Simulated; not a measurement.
# Mg3Si2Tb2, r2SCAN: a self-consistent calculation at fixed positions

Program: an electronic-structure code (development build), plane waves with its own PAW datasets. The cell is a known structure type with other elements put in, at an estimated volume. It was generated, and needn't be a real material.

## Input

Lengths are in Å, energies in eV and positions fractional. Keys for the starting density, mixing and convergence are left out.

```yaml
crystal:
  lattice:
    - [0.0, 4.159499, 0.0]
    - [5.242819, -2.079749, 0.0]
    - [1.310545, 0.0, -6.673759]
  atoms:
    - { symbol: Mg, position: [0.0, 0.0, 0.0] }
    - { symbol: Mg, position: [0.306, 0.612, 0.8662] }
    - { symbol: Mg, position: [0.694, 0.388, 0.1338] }
    - { symbol: Si, position: [0.0931, 0.1862, 0.3596] }
    - { symbol: Si, position: [0.9069, 0.8138, 0.6404] }
    - { symbol: Tb, position: [0.61976, 0.23952, 0.67775] }
    - { symbol: Tb, position: [0.38024, 0.76048, 0.32225] }
kpoints:
  mp_grid: { grid: [5, 4, 3], shift: [0.0, 0.5, 0.0] }
magnetization:
  spin_polarized: false
scf:
  occupations: { method: gaussian, width: 0.1144 }
  lower_state_search: standard
hamiltonian:
  pseudopotentials: { kind: paw }
  xc: r2scan
basis:
  ecutwfc: 500
```

## Result

- Free energy: -26962.1241 eV per cell, -3851.7320 eV per atom (its zero depends on the PAW datasets)
- Energy extrapolated to zero smearing: -26962.0967 eV per cell
- Valence electrons: 76
- k-points at the start of the run: 30
- Spin: not polarised

Electrons near each atom are the smooth valence density's integral over a sphere (radii in Å: Mg 1.40, Si 1.40, Tb 1.40). The spheres may overlap, only waves up to 11 Å⁻¹ are summed, and the values aren't ionic charges.

| Atom | Electrons |
|---|---|
| Mg 1 | 9.09 |
| Mg 2 | 9.08 |
| Mg 3 | 9.08 |
| Si 4 | 3.43 |
| Si 5 | 3.43 |
| Tb 6 | 16.82 |
| Tb 7 | 16.82 |

Long-wave Fourier components of the smooth valence density, as its integral over the cell times exp(-iG·r), in electrons:

| h k l | d, Å | Re | Im |
|---|---|---|---|
| 0 0 1 | 6.674 | 2.53 | 0.00 |
| 0 1 0 | 5.145 | -0.32 | 0.00 |
| 0 1 1 | 4.517 | 13.0 | 0.00 |
| 1 0 0 | 3.856 | -14.3 | 0.00 |
| 1 -1 0 | 3.856 | -14.3 | 0.00 |
| 0 1 -1 | 3.741 | -15.7 | 0.00 |
| 1 0 1 | 3.449 | 4.14 | 0.00 |
| 1 -1 -1 | 3.449 | 4.13 | 0.00 |
| 0 0 2 | 3.337 | -10.1 | 0.00 |
| 1 0 -1 | 3.239 | 16.2 | 0.00 |
| 1 -1 1 | 3.239 | 16.2 | 0.00 |
| 0 1 2 | 3.084 | -18.4 | 0.00 |
| 1 1 0 | 2.646 | 31.1 | 0.00 |
| 1 -2 0 | 2.646 | 31.1 | 0.00 |

This state isn't known to be the ground state.
